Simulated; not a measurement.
# SeAs2O8, PBE: a self-consistent calculation at fixed positions

Program: an electronic-structure code (development build), plane waves with its own PAW datasets. The cell is a crystal's, with a point defect. It was generated, and needn't be a real material.

## Input

Lengths are in Å, energies in eV and positions fractional. Keys for the starting density, mixing and convergence are left out.

```yaml
crystal:
  lattice:
    - [-3.308281, 3.595074, 3.00391]
    - [3.486037, -3.561821, 3.162727]
    - [3.370826, 3.624367, -2.967363]
  atoms:
    - { symbol: Se, position: [0.749039, 0.233808, 0.484019] }
    - { symbol: As, position: [0.498885, 0.517126, 0.001276] }
    - { symbol: As, position: [0.260564, 0.760075, 0.474752] }
    - { symbol: O, position: [0.465924, 0.303151, 0.177748] }
    - { symbol: O, position: [0.053493, 0.370609, 0.319903] }
    - { symbol: O, position: [0.124599, 0.334148, 0.854743] }
    - { symbol: O, position: [0.035599, 0.710827, 0.657912] }
    - { symbol: O, position: [0.270409, 0.946208, 0.334339] }
    - { symbol: O, position: [0.701744, 0.52134, 0.852635] }
    - { symbol: O, position: [0.619581, 0.919009, 0.666486] }
    - { symbol: O, position: [0.699489, 0.871075, 0.180468] }
kpoints:
  mp_grid: { grid: [4, 4, 4], shift: [0.0, 0.5, 0.5] }
magnetization:
  spin_polarized: false
scf:
  occupations: { method: fermi_dirac }
  lower_state_search: "off"
hamiltonian:
  pseudopotentials: { kind: paw }
  xc: pbe
basis:
  ecutwfc: 420
```

## Result

- Free energy: -19702.8873 eV per cell, -1791.1716 eV per atom (its zero depends on the PAW datasets)
- Energy extrapolated to zero smearing: -19702.7116 eV per cell
- Valence electrons: 94
- k-points at the start of the run: 32
- Spin: not polarised

Electrons near each atom are the smooth valence density's integral over a sphere (radii in Å: Se 1.40, As 1.40, O 0.95). The spheres may overlap, only waves up to 11 Å⁻¹ are summed, and the values aren't ionic charges.

| Atom | Electrons |
|---|---|
| Se 1 | 14.45 |
| As 2 | 16.62 |
| As 3 | 16.49 |
| O 4 | 5.47 |
| O 5 | 5.51 |
| O 6 | 5.53 |
| O 7 | 5.49 |
| O 8 | 5.86 |
| O 9 | 5.76 |
| O 10 | 5.57 |
| O 11 | 5.68 |

Long-wave Fourier components of the smooth valence density, as its integral over the cell times exp(-iG·r), in electrons:

| h k l | d, Å | Re | Im |
|---|---|---|---|
| 0 0 1 | 5.011 | -12.4 | -4.85 |
| 1 -1 0 | 4.925 | -12.8 | 3.56 |
| 0 1 0 | 4.715 | -11.1 | 1.11 |
| 1 0 0 | 4.708 | -12.0 | 1.55 |
| 0 1 -1 | 4.663 | -14.7 | 2.27 |
| 1 0 -1 | 4.454 | -8.72 | -1.51 |
| 1 -1 1 | 3.609 | 40.8 | 2.26 |
| 1 -1 -1 | 3.424 | 39.9 | -0.90 |
| 1 1 -1 | 3.079 | -10.2 | 2.05 |
| 1 0 1 | 2.893 | -17.5 | 7.04 |
| 0 1 1 | 2.844 | -21.0 | -8.47 |
| 1 -2 1 | 2.840 | -13.6 | -7.23 |
| 0 1 -2 | 2.810 | -16.5 | 7.59 |
| 1 -2 0 | 2.803 | -18.3 | 4.26 |

This state isn't known to be the ground state.
